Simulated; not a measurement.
# Sr2O4Nb, r2SCAN: a self-consistent calculation at fixed positions

Program: an electronic-structure code (development build), plane waves with its own PAW datasets. The cell is a known structure type with other elements put in, then strained and with its atoms displaced. It was generated, and needn't be a real material.

## Input

Lengths are in Å, energies in eV and positions fractional. Keys for the starting density, mixing and convergence are left out.

```yaml
crystal:
  lattice:
    - [0.053509, 3.862621, 0.051865]
    - [3.934181, 0.053509, 0.072848]
    - [1.873938, 1.872694, -6.103283]
  atoms:
    - { symbol: Sr, position: [0.310082, 0.36916, 0.291426] }
    - { symbol: Sr, position: [0.697826, 0.630037, 0.69368] }
    - { symbol: O, position: [0.480023, 0.022962, 0.986752] }
    - { symbol: O, position: [0.995779, 0.464338, 0.997283] }
    - { symbol: Nb, position: [0.985229, 0.994624, 0.009346] }
    - { symbol: O, position: [0.151637, 0.151018, 0.701603] }
    - { symbol: O, position: [0.839046, 0.807876, 0.311073] }
kpoints:
  mp_grid: { grid: [5, 5, 3], shift: [0.5, 0.5, 0.5] }
magnetization:
  spin_polarized: false
scf:
  occupations: { method: fermi_dirac }
  lower_state_search: "off"
hamiltonian:
  pseudopotentials: { kind: paw }
  xc: r2scan
basis:
  ecutwfc: 500
```

## Result

- Free energy: -13957.1809 eV per cell, -1993.8830 eV per atom (its zero depends on the PAW datasets)
- Energy extrapolated to zero smearing: -13957.1416 eV per cell
- Valence electrons: 57
- k-points at the start of the run: 38
- Spin: not polarised

Electrons near each atom are the smooth valence density's integral over a sphere (radii in Å: Sr 1.40, O 0.95, Nb 1.40). The spheres may overlap, only waves up to 11 Å⁻¹ are summed, and the values aren't ionic charges.

| Atom | Electrons |
|---|---|
| Sr 1 | 8.16 |
| Sr 2 | 8.16 |
| O 3 | 5.92 |
| O 4 | 5.92 |
| Nb 5 | 12.95 |
| O 6 | 5.79 |
| O 7 | 5.83 |

Long-wave Fourier components of the smooth valence density, as its integral over the cell times exp(-iG·r), in electrons:

| h k l | d, Å | Re | Im |
|---|---|---|---|
| 0 0 1 | 6.161 | 13.5 | -0.08 |
| 0 1 0 | 3.786 | 5.12 | -1.00 |
| 1 0 0 | 3.712 | 9.85 | 0.52 |
| 0 1 1 | 3.705 | 9.43 | -1.38 |
| 1 0 1 | 3.656 | 5.16 | -0.80 |
| 0 0 2 | 3.080 | 1.04 | -0.12 |
| 0 1 -1 | 2.894 | 5.74 | -3.18 |
| 1 0 -1 | 2.851 | 6.47 | -0.39 |
| 1 1 1 | 2.792 | 14.7 | 0.22 |
| 0 1 2 | 2.788 | 6.52 | -1.16 |
| 1 0 2 | 2.776 | 4.92 | -0.26 |
| 1 -1 0 | 2.718 | 13.8 | -1.01 |
| 1 1 0 | 2.588 | -9.79 | -0.78 |
| 1 1 2 | 2.500 | -5.07 | -1.88 |

This state isn't known to be the ground state.
